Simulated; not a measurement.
# Fe4O4Cl4, PBE +U: a self-consistent calculation at fixed positions

Program: an electronic-structure code (development build), plane waves with its own PAW datasets. The cell matches entry 9009191 of the Crystallography Open Database, at 1.017 times its volume per atom.

## Input

Lengths are in Å, energies in eV and positions fractional. Keys for the starting density, mixing and convergence are left out.

```yaml
crystal:
  lattice:
    - [3.77085484, 0.0, 0.0]
    - [0.0, 6.63670452, 0.0]
    - [0.0, 0.0, 7.69254388]
  atoms:
    - { symbol: Fe, position: [0.0, 0.25, 0.097] }
    - { symbol: Fe, position: [0.0, 0.75, 0.097] }
    - { symbol: Fe, position: [0.5, 0.0, 0.903] }
    - { symbol: Fe, position: [0.5, 0.5, 0.903] }
    - { symbol: O, position: [0.0, 0.0, 0.917] }
    - { symbol: O, position: [0.0, 0.5, 0.917] }
    - { symbol: O, position: [0.5, 0.25, 0.083] }
    - { symbol: O, position: [0.5, 0.75, 0.083] }
    - { symbol: Cl, position: [0.0, 0.0, 0.305] }
    - { symbol: Cl, position: [0.0, 0.5, 0.305] }
    - { symbol: Cl, position: [0.5, 0.25, 0.695] }
    - { symbol: Cl, position: [0.5, 0.75, 0.695] }
kpoints:
  mp_grid: { grid: [5, 3, 3], shift: [0.5, 0.0, 0.0] }
magnetization:
  spin_polarized: true
scf:
  occupations: { method: cold, width: 0.2551 }
hamiltonian:
  pseudopotentials: { kind: paw }
  xc: pbe
  hubbard:
    projectors: all-electron-ortho-atomic
    sites: [{ species: Fe, l: d, u: 3.37, j: 0.69 }]
basis:
  ecutwfc: 420
```

## Result

- Free energy: -24505.2005 eV per cell, -2042.1000 eV per atom (its zero depends on the PAW datasets)
- Energy extrapolated to zero smearing: -24505.2066 eV per cell
- Valence electrons: 116
- k-points at the start of the run: 23 (the crystal's symmetry wasn't imposed)
- Spin: collinear
- Total spin moment of the cell: about 0.0 μB

Electrons near each atom are the smooth valence density's integral over a sphere (radii in Å: Fe 1.40, O 0.95, Cl 1.28). The spheres may overlap, only waves up to 11 Å⁻¹ are summed, and the values aren't ionic charges. The spin moments are the program's own, from other spheres that don't overlap.

| Atom | Electrons | Spin moment, μB |
|---|---|---|
| Fe 1 | 15.94 | -3.65 |
| Fe 2 | 15.94 | 3.65 |
| Fe 3 | 15.94 | -3.65 |
| Fe 4 | 15.94 | 3.65 |
| O 5 | 5.75 | -0.23 |
| O 6 | 5.75 | 0.23 |
| O 7 | 5.75 | -0.23 |
| O 8 | 5.75 | 0.23 |
| Cl 9 | 6.28 | 0.01 |
| Cl 10 | 6.28 | -0.01 |
| Cl 11 | 6.28 | 0.01 |
| Cl 12 | 6.28 | -0.01 |

Long-wave Fourier components of the smooth valence density, as its integral over the cell times exp(-iG·r), in electrons:

| h k l | d, Å | Re | Im |
|---|---|---|---|
| 0 0 1 | 7.692 | 60.1 | 0.00 |
| 0 0 2 | 3.846 | 13.1 | 0.00 |
| 1 0 1 | 3.386 | 0.00 | -32.8 |
| 1 0 -1 | 3.386 | 0.00 | 32.8 |
| 0 2 1 | 3.047 | 0.00 | 21.2 |
| 0 2 -1 | 3.047 | 0.00 | -21.2 |
| 1 0 2 | 2.693 | 0.00 | -17.9 |
| 1 0 -2 | 2.693 | 0.00 | 17.9 |
| 0 0 3 | 2.564 | -1.15 | 0.00 |
| 0 2 2 | 2.513 | 0.00 | 57.7 |
| 0 2 -2 | 2.513 | 0.00 | -57.7 |
| 1 2 0 | 2.491 | -14.1 | 0.00 |
| 1 -2 0 | 2.491 | -14.1 | 0.00 |
| 1 2 1 | 2.370 | -21.6 | 0.00 |

This state isn't known to be the ground state.
